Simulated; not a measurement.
# F6CrHg, PBE +U: a self-consistent calculation at fixed positions

Program: an electronic-structure code (development build), plane waves with its own PAW datasets. The cell is strained, with displaced atoms. It was generated, and needn't be a real material.

## Input

Lengths are in Å, energies in eV and positions fractional. Keys for the starting density, mixing and convergence are left out.

```yaml
crystal:
  lattice:
    - [5.11627, 0.062413, -0.025684]
    - [-2.504084, 4.557151, 0.083897]
    - [-0.05985, -2.982821, 4.861041]
  atoms:
    - { symbol: F, position: [0.266999, 0.869325, 0.812858] }
    - { symbol: F, position: [0.924678, 0.19629, 0.784881] }
    - { symbol: F, position: [0.619562, 0.562431, 0.822373] }
    - { symbol: F, position: [0.760958, 0.120533, 0.200855] }
    - { symbol: F, position: [0.070287, 0.813505, 0.190485] }
    - { symbol: F, position: [0.401738, 0.473022, 0.218521] }
    - { symbol: Cr, position: [0.035854, 0.032179, 0.009744] }
    - { symbol: Hg, position: [0.485948, 0.949026, 0.479324] }
kpoints:
  mp_grid: { grid: [4, 5, 4], shift: [0.5, 0.5, 0.0] }
magnetization:
  spin_polarized: true
scf:
  occupations: { method: cold, width: 0.2875 }
hamiltonian:
  pseudopotentials: { kind: paw }
  xc: pbe
  hubbard: { projectors: atomic, sites: [{ species: Cr, l: d, u_eff: 4.38 }] }
basis:
  ecutwfc: 420
```

## Result

- Free energy: -22035.6995 eV per cell, -2754.4624 eV per atom (its zero depends on the PAW datasets)
- Energy extrapolated to zero smearing: -22035.7225 eV per cell
- Valence electrons: 76
- k-points at the start of the run: 40
- Spin: collinear
- Total spin moment of the cell: about 1.8 μB

Electrons near each atom are the smooth valence density's integral over a sphere (radii in Å: F 0.96, Cr 1.40, Hg 1.40). The spheres may overlap, only waves up to 11 Å⁻¹ are summed, and the values aren't ionic charges. The spin moments are the program's own, from other spheres that don't overlap.

| Atom | Electrons | Spin moment, μB |
|---|---|---|
| F 1 | 6.66 | -0.10 |
| F 2 | 6.64 | -0.11 |
| F 3 | 6.59 | -0.24 |
| F 4 | 6.67 | -0.09 |
| F 5 | 6.67 | -0.10 |
| F 6 | 6.71 | -0.08 |
| Cr 7 | 13.91 | 2.15 |
| Hg 8 | 18.37 | -0.10 |

Eigenvalues of the Hubbard occupation matrices (spin up; spin down):

- Cr 7 3d: 0.48 0.50 0.76 0.95 0.96; 0.14 0.16 0.18 0.35 0.39

Long-wave Fourier components of the smooth valence density, as its integral over the cell times exp(-iG·r), in electrons:

| h k l | d, Å | Re | Im |
|---|---|---|---|
| 0 0 1 | 4.906 | 7.56 | -3.17 |
| 0 1 -1 | 4.340 | -3.42 | -2.48 |
| 1 0 0 | 4.323 | -3.48 | -2.88 |
| 1 -1 0 | 4.263 | -2.73 | 4.80 |
| 0 1 0 | 3.948 | 25.6 | 3.98 |
| 1 0 -1 | 3.837 | 25.8 | -1.97 |
| 1 -1 1 | 3.751 | 25.5 | -5.21 |
| 1 -1 -1 | 2.863 | 19.5 | -3.63 |
| 1 0 1 | 2.861 | 19.4 | 0.40 |
| 0 1 -2 | 2.827 | 21.0 | 2.94 |
| 1 1 -1 | 2.653 | 3.84 | 0.85 |
| 1 -2 1 | 2.597 | 4.95 | -3.75 |
| 2 -1 0 | 2.558 | 2.38 | -2.40 |
| 0 1 1 | 2.513 | -1.61 | -4.92 |

This state isn't known to be the ground state.
